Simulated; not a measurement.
# Ti2Mn4O8, a composed functional: a self-consistent calculation at fixed positions

Program: an electronic-structure code (development build), plane waves with its own PAW datasets. The cell is strained, with displaced atoms. It was generated, and needn't be a real material.

## Input

Lengths are in Å, energies in eV and positions fractional. Keys for the starting density, mixing and convergence are left out.

```yaml
crystal:
  lattice:
    - [0.075802, 4.167669, 4.164671]
    - [4.28675, 0.01187, 4.228604]
    - [4.290928, 4.23578, 0.007692]
  atoms:
    - { symbol: Ti, position: [0.116446, 0.133328, 0.133441] }
    - { symbol: Ti, position: [0.901385, 0.868337, 0.876929] }
    - { symbol: Mn, position: [0.50013, 0.503906, 0.528079] }
    - { symbol: Mn, position: [0.012912, 0.503559, 0.492698] }
    - { symbol: Mn, position: [0.528289, 0.492475, 0.978804] }
    - { symbol: Mn, position: [0.510207, 0.969783, 0.531538] }
    - { symbol: O, position: [0.258319, 0.255791, 0.276406] }
    - { symbol: O, position: [0.303705, 0.761818, 0.727083] }
    - { symbol: O, position: [0.290835, 0.276006, 0.673956] }
    - { symbol: O, position: [0.704504, 0.303236, 0.745757] }
    - { symbol: O, position: [0.713973, 0.2848, 0.245212] }
    - { symbol: O, position: [0.743944, 0.718029, 0.741359] }
    - { symbol: O, position: [0.269628, 0.715186, 0.246163] }
    - { symbol: O, position: [0.737719, 0.775836, 0.253363] }
kpoints:
  mp_grid: { grid: [4, 4, 4], shift: [0.5, 0.5, 0.5] }
magnetization:
  spin_polarized: false
scf:
  occupations: { method: fermi_dirac }
  lower_state_search: "off"
hamiltonian:
  pseudopotentials: { kind: paw }
  xc: { exchange: rpbe, correlation: lyp }
basis:
  ecutwfc: 420
```

## Result

- Free energy: -25187.8010 eV per cell, -1799.1286 eV per atom (its zero depends on the PAW datasets)
- Energy extrapolated to zero smearing: -25187.4590 eV per cell
- Valence electrons: 132
- k-points at the start of the run: 32
- Spin: not polarised

Electrons near each atom are the smooth valence density's integral over a sphere (radii in Å: Ti 1.40, Mn 1.40, O 0.95). The spheres may overlap, only waves up to 11 Å⁻¹ are summed, and the values aren't ionic charges.

| Atom | Electrons |
|---|---|
| Ti 1 | 11.14 |
| Ti 2 | 11.35 |
| Mn 3 | 15.49 |
| Mn 4 | 15.17 |
| Mn 5 | 15.68 |
| Mn 6 | 15.71 |
| O 7 | 5.72 |
| O 8 | 5.89 |
| O 9 | 5.75 |
| O 10 | 5.84 |
| O 11 | 5.74 |
| O 12 | 5.81 |
| O 13 | 5.71 |
| O 14 | 5.74 |

Long-wave Fourier components of the smooth valence density, as its integral over the cell times exp(-iG·r), in electrons:

| h k l | d, Å | Re | Im |
|---|---|---|---|
| 1 1 1 | 4.900 | 19.2 | 2.00 |
| 0 0 1 | 4.889 | -16.4 | 4.75 |
| 0 1 0 | 4.883 | -18.0 | 2.52 |
| 1 0 0 | 4.785 | -17.9 | 1.36 |
| 0 1 1 | 4.250 | -1.58 | -3.50 |
| 1 0 1 | 4.195 | 0.99 | -3.11 |
| 1 1 0 | 4.192 | 1.31 | -2.21 |
| 1 1 2 | 3.014 | -16.1 | 3.35 |
| 1 2 1 | 3.010 | -15.4 | 5.43 |
| 0 1 -1 | 2.986 | 16.1 | 1.48 |
| 1 0 -1 | 2.959 | 16.0 | 12.1 |
| 1 -1 0 | 2.957 | 15.6 | -1.60 |
| 2 1 1 | 2.945 | -15.1 | 0.40 |
| 1 2 2 | 2.579 | -25.5 | 3.57 |

This state isn't known to be the ground state.
